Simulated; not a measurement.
# Tl2TaAu5Rb4, r2SCAN: a self-consistent calculation at fixed positions

Program: an electronic-structure code (development build), plane waves with its own PAW datasets. The cell is a crystal's, with a point defect. It was generated, and needn't be a real material.

## Input

Lengths are in Å, energies in eV and positions fractional. Keys for the starting density, mixing and convergence are left out.

```yaml
crystal:
  lattice:
    - [5.611718, 0.000581, 0.07778]
    - [0.000691, 6.722071, -0.041363]
    - [0.124299, -0.055494, 8.82029]
  atoms:
    - { symbol: Tl, position: [0.246468, 0.499486, 0.570316] }
    - { symbol: Tl, position: [0.743491, 0.489562, 0.422118] }
    - { symbol: Ta, position: [0.247463, 0.209287, 0.782637] }
    - { symbol: Au, position: [0.259672, 0.786932, 0.787103] }
    - { symbol: Au, position: [0.755631, 0.784692, 0.214749] }
    - { symbol: Au, position: [0.758789, 0.212799, 0.217094] }
    - { symbol: Au, position: [0.011249, 0.002906, 0.993145] }
    - { symbol: Au, position: [0.502541, 0.996168, 0.013408] }
    - { symbol: Rb, position: [0.237501, 0.985452, 0.376294] }
    - { symbol: Rb, position: [0.761436, 0.000891, 0.619291] }
    - { symbol: Rb, position: [0.250621, 0.508951, 0.135334] }
    - { symbol: Rb, position: [0.764997, 0.506019, 0.867709] }
kpoints:
  mp_grid: { grid: [3, 3, 2], shift: [0.0, 0.0, 0.0] }
magnetization:
  spin_polarized: false
scf:
  occupations: { method: methfessel_paxton, width: 0.017 }
  lower_state_search: "off"
hamiltonian:
  pseudopotentials: { kind: paw }
  xc: r2scan
basis:
  ecutwfc: 500
```

## Result

- Free energy: -111789.0112 eV per cell, -9315.7509 eV per atom (its zero depends on the PAW datasets)
- Energy extrapolated to zero smearing: -111789.0111 eV per cell
- Valence electrons: 170
- k-points at the start of the run: 10
- Spin: not polarised

Electrons near each atom are the smooth valence density's integral over a sphere (radii in Å: Tl 1.40, Ta 1.40, Au 1.40, Rb 1.40). The spheres may overlap, only waves up to 11 Å⁻¹ are summed, and the values aren't ionic charges.

| Atom | Electrons |
|---|---|
| Tl 1 | 11.46 |
| Tl 2 | 11.41 |
| Ta 3 | 11.02 |
| Au 4 | 17.93 |
| Au 5 | 17.93 |
| Au 6 | 17.95 |
| Au 7 | 17.95 |
| Au 8 | 17.90 |
| Rb 9 | 7.49 |
| Rb 10 | 7.51 |
| Rb 11 | 7.49 |
| Rb 12 | 7.50 |

Long-wave Fourier components of the smooth valence density, as its integral over the cell times exp(-iG·r), in electrons:

| h k l | d, Å | Re | Im |
|---|---|---|---|
| 0 0 1 | 8.817 | 27.6 | -7.45 |
| 0 1 0 | 6.722 | 26.1 | 6.64 |
| 1 0 0 | 5.610 | 2.08 | 5.04 |
| 0 1 -1 | 5.378 | 40.7 | 3.77 |
| 0 1 1 | 5.314 | 29.8 | 1.43 |
| 1 0 1 | 4.794 | 46.0 | 0.91 |
| 1 0 -1 | 4.674 | -45.6 | -0.14 |
| 0 0 2 | 4.409 | -8.98 | -2.74 |
| 1 1 0 | 4.308 | 7.53 | -1.68 |
| 1 -1 0 | 4.306 | -6.34 | 2.07 |
| 1 -1 1 | 3.915 | 1.97 | -3.91 |
| 1 1 1 | 3.892 | 4.35 | 3.27 |
| 1 1 -1 | 3.850 | -5.40 | -7.07 |
| 1 -1 -1 | 3.825 | -5.03 | 3.69 |

This state isn't known to be the ground state.
